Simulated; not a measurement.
# AgNO2, r2SCAN0: a self-consistent calculation at fixed positions

Program: an electronic-structure code (development build), plane waves with its own PAW datasets. The cell is strained, with displaced atoms. It was generated, and needn't be a real material.

## Input

Lengths are in Å, energies in eV and positions fractional. Keys for the starting density, mixing and convergence are left out.

```yaml
crystal:
  lattice:
    - [-1.65448, 3.032328, 2.697084]
    - [3.47867, 0.048096, 0.058047]
    - [1.738734, 3.026995, -2.633507]
  atoms:
    - { symbol: Ag, position: [0.992812, 0.996556, 0.998892] }
    - { symbol: "N", position: [0.403543, 0.408218, 0.611315] }
    - { symbol: O, position: [0.662431, 0.515549, 0.648855] }
    - { symbol: O, position: [0.355553, 0.513448, 0.341239] }
kpoints:
  mp_grid: { grid: [3, 4, 3], shift: [0, 0, 0] }
magnetization:
  spin_polarized: false
scf:
  occupations: { method: fermi_dirac, width: 0.0422 }
hamiltonian:
  pseudopotentials: { kind: paw }
  xc: r2scan0
basis:
  ecutwfc: 500
```

## Result

The hybrid ran on the mesh above. Its free energy and density were then corrected to a 5×6×5 mesh, by adding the change that an r2SCAN run showed between the two meshes.

- Free energy: -9117.6017 eV per cell, -2279.4004 eV per atom (its zero depends on the PAW datasets)
- Valence electrons: 36
- k-points at the start of the run: 19
- Spin: not polarised

Electrons near each atom are the smooth valence density's integral over a sphere (radii in Å: Ag 1.40, N 1.02, O 0.95). The spheres may overlap, only waves up to 11 Å⁻¹ are summed, and the values aren't ionic charges.

| Atom | Electrons |
|---|---|
| Ag 1 | 17.90 |
| N 2 | 7.37 |
| O 3 | 6.44 |
| O 4 | 6.34 |

Long-wave Fourier components of the smooth valence density, as the integral over the cell of the density times exp(-iG·r), in electrons:

| h k l | d, Å | Re | Im |
|---|---|---|---|
| 1 0 0 | 4.065 | 6.20 | -1.21 |
| 0 0 1 | 3.986 | 6.39 | 2.33 |
| 0 1 1 | 3.051 | 21.0 | -0.33 |
| 1 0 1 | 3.028 | 12.6 | 0.47 |
| 1 -1 0 | 2.980 | 20.9 | 0.57 |
| 0 1 0 | 2.964 | 1.26 | -0.69 |
| 1 -1 -1 | 2.879 | 1.49 | -1.90 |
| 1 0 -1 | 2.693 | 20.4 | 2.33 |
| 1 1 1 | 2.155 | 9.89 | -0.66 |
| 0 1 2 | 2.099 | 10.1 | 1.84 |
| 1 -1 1 | 2.083 | 9.67 | 1.78 |
| 2 -1 0 | 2.074 | 9.53 | -0.70 |
| 1 1 0 | 2.058 | 12.9 | 1.88 |
| 2 0 0 | 2.032 | 6.98 | 2.77 |

This state isn't known to be the ground state.
